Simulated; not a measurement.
# Sn2ZnTb6, a composed functional: a self-consistent calculation at fixed positions

Program: an electronic-structure code (development build), plane waves with its own PAW datasets. The cell is a known structure type with other elements put in, at an estimated volume. It was generated, and needn't be a real material.

## Input

Lengths are in Å, energies in eV and positions fractional. Keys for the starting density, mixing and convergence are left out.

```yaml
crystal:
  lattice:
    - [0.0, 5.82019, 0.0]
    - [5.357833, -2.910095, 0.0]
    - [1.390697, 0.0, -9.808338]
  atoms:
    - { symbol: Sn, position: [0.14474, 0.28948, 0.75097] }
    - { symbol: Sn, position: [0.85526, 0.71052, 0.24903] }
    - { symbol: Zn, position: [0.0, 0.0, 0.0] }
    - { symbol: Tb, position: [0.4703, 0.9406, 0.7247] }
    - { symbol: Tb, position: [0.5297, 0.0594, 0.2753] }
    - { symbol: Tb, position: [0.2926, 0.5852, 0.0705] }
    - { symbol: Tb, position: [0.7074, 0.4148, 0.9295] }
    - { symbol: Tb, position: [0.1736, 0.3472, 0.4092] }
    - { symbol: Tb, position: [0.8264, 0.6528, 0.5908] }
kpoints:
  mp_grid: { grid: [4, 4, 2], shift: [0.0, 0.0, 0.0] }
magnetization:
  spin_polarized: false
scf:
  occupations: { method: gaussian, width: 0.1127 }
  lower_state_search: "off"
hamiltonian:
  pseudopotentials: { kind: paw }
  xc: { exchange: { b88: 0.74, slater: 0.26 }, correlation: lyp }
basis:
  ecutwfc: 420
```

## Result

- Free energy: -74535.5383 eV per cell, -8281.7265 eV per atom (its zero depends on the PAW datasets)
- Energy extrapolated to zero smearing: -74535.2049 eV per cell
- Valence electrons: 154
- k-points at the start of the run: 14
- Spin: not polarised

Electrons near each atom are the smooth valence density's integral over a sphere (radii in Å: Sn 1.40, Zn 1.40, Tb 1.40). The spheres may overlap, only waves up to 11 Å⁻¹ are summed, and the values aren't ionic charges.

| Atom | Electrons |
|---|---|
| Sn 1 | 12.26 |
| Sn 2 | 12.26 |
| Zn 3 | 11.12 |
| Tb 4 | 16.81 |
| Tb 5 | 16.81 |
| Tb 6 | 16.86 |
| Tb 7 | 16.86 |
| Tb 8 | 16.81 |
| Tb 9 | 16.81 |

Long-wave Fourier components of the smooth valence density, as its integral over the cell times exp(-iG·r), in electrons:

| h k l | d, Å | Re | Im |
|---|---|---|---|
| 0 0 1 | 9.808 | 8.29 | 0.00 |
| 0 1 0 | 5.305 | -10.9 | 0.00 |
| 1 0 0 | 5.103 | 0.06 | 0.00 |
| 1 -1 0 | 5.103 | 0.06 | 0.00 |
| 0 1 1 | 4.967 | 0.73 | 0.00 |
| 0 0 2 | 4.904 | -8.98 | 0.00 |
| 1 0 1 | 4.657 | -7.78 | 0.00 |
| 1 -1 -1 | 4.657 | -7.78 | 0.00 |
| 0 1 -1 | 4.414 | -6.60 | 0.00 |
| 1 0 -1 | 4.407 | 0.24 | 0.00 |
| 1 -1 1 | 4.407 | 0.24 | 0.00 |
| 0 1 2 | 3.883 | 3.36 | 0.00 |
| 1 0 2 | 3.662 | 23.2 | 0.00 |
| 1 -1 -2 | 3.662 | 23.2 | 0.00 |

A later search on this cell and these settings reached a state 1.1 meV per atom lower, so the state above isn't the ground state.
